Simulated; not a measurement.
# Li2La2Ti2O8, a composed functional +U: a self-consistent calculation at fixed positions

Program: an electronic-structure code (development build), plane waves with its own PAW datasets. The cell is a slab in vacuum. It was generated, and needn't be a real material.

## Input

Lengths are in Å, energies in eV and positions fractional. Keys for the starting density, mixing and convergence are left out.

```yaml
crystal:
  lattice:
    - [12.40986, 0.0, 0.0]
    - [-0.094636, -3.837272, 0.0]
    - [0.0, 0.0, 13.044127]
  atoms:
    - { symbol: Li, position: [0.000835, 0.966236, 0.22676] }
    - { symbol: Li, position: [0.004416, 0.505094, 0.076371] }
    - { symbol: La, position: [0.366926, 0.499844, 0.228755] }
    - { symbol: La, position: [0.62571, 0.976445, 0.067532] }
    - { symbol: Ti, position: [0.794176, 0.498691, 0.219243], spin: 1.0 }
    - { symbol: Ti, position: [0.205499, 0.015044, 0.073168], spin: 1.0 }
    - { symbol: O, position: [0.750155, 0.989037, 0.215964] }
    - { symbol: O, position: [0.748384, 0.5, 0.076887] }
    - { symbol: O, position: [0.246076, 0.53743, 0.073359] }
    - { symbol: O, position: [0.240998, 0.965574, 0.230017] }
    - { symbol: O, position: [0.582807, 0.489758, 0.218961] }
    - { symbol: O, position: [0.418266, 0.002221, 0.076949] }
    - { symbol: O, position: [0.950244, 0.507608, 0.224915] }
    - { symbol: O, position: [0.047735, 0.978253, 0.063301] }
kpoints:
  mp_grid: { grid: [2, 5, 1], shift: [0.0, 0.0, 0.0] }
magnetization:
  spin_polarized: true
scf:
  occupations: { method: fermi_dirac }
hamiltonian:
  pseudopotentials: { kind: paw }
  xc: { exchange: { rpbe: 0.76, slater: 0.24 }, correlation: lda }
  hubbard:
    projectors: all-electron-ortho-atomic
    sites: [{ species: Ti, l: d, u_eff: 3.83 }]
basis:
  ecutwfc: 420
```

## Result

- Free energy: -22544.5480 eV per cell, -1610.3249 eV per atom (its zero depends on the PAW datasets)
- Energy extrapolated to zero smearing: -22544.5447 eV per cell
- Valence electrons: 100
- k-points at the start of the run: 6
- Spin: collinear, with every site's spin moment under 0.01 μB

Electrons near each atom are the smooth valence density's integral over a sphere (radii in Å: Li 1.40, La 1.40, Ti 1.40, O 0.95). The spheres may overlap, only waves up to 11 Å⁻¹ are summed, and the values aren't ionic charges.

| Atom | Electrons |
|---|---|
| Li 1 | 3.04 |
| Li 2 | 3.14 |
| La 3 | 8.13 |
| La 4 | 8.15 |
| Ti 5 | 11.21 |
| Ti 6 | 11.05 |
| O 7 | 5.70 |
| O 8 | 5.67 |
| O 9 | 5.70 |
| O 10 | 5.61 |
| O 11 | 5.49 |
| O 12 | 5.50 |
| O 13 | 5.67 |
| O 14 | 5.63 |

Long-wave Fourier components of the smooth valence density, as the integral over the cell of the density times exp(-iG·r), in electrons:

| h k l | d, Å | Re | Im |
|---|---|---|---|
| 0 0 1 | 13.044 | 51.8 | -69.2 |
| 1 0 0 | 12.406 | -0.56 | -0.27 |
| 1 0 1 | 8.989 | 4.02 | -5.06 |
| 1 0 -1 | 8.989 | -4.47 | -5.53 |
| 0 0 2 | 6.522 | -14.6 | -50.0 |
| 2 0 0 | 6.203 | -20.5 | -1.22 |
| 1 0 2 | 5.773 | -2.32 | -12.2 |
| 1 0 -2 | 5.773 | 2.00 | -12.4 |
| 2 0 1 | 5.602 | -4.97 | 5.96 |
| 2 0 -1 | 5.602 | -15.9 | -23.7 |
| 2 0 2 | 4.495 | -0.79 | -4.37 |
| 2 0 -2 | 4.495 | 8.86 | -26.7 |
| 0 0 3 | 4.348 | -10.9 | -4.10 |
| 3 0 0 | 4.135 | 5.88 | 0.45 |

This state isn't known to be the ground state.
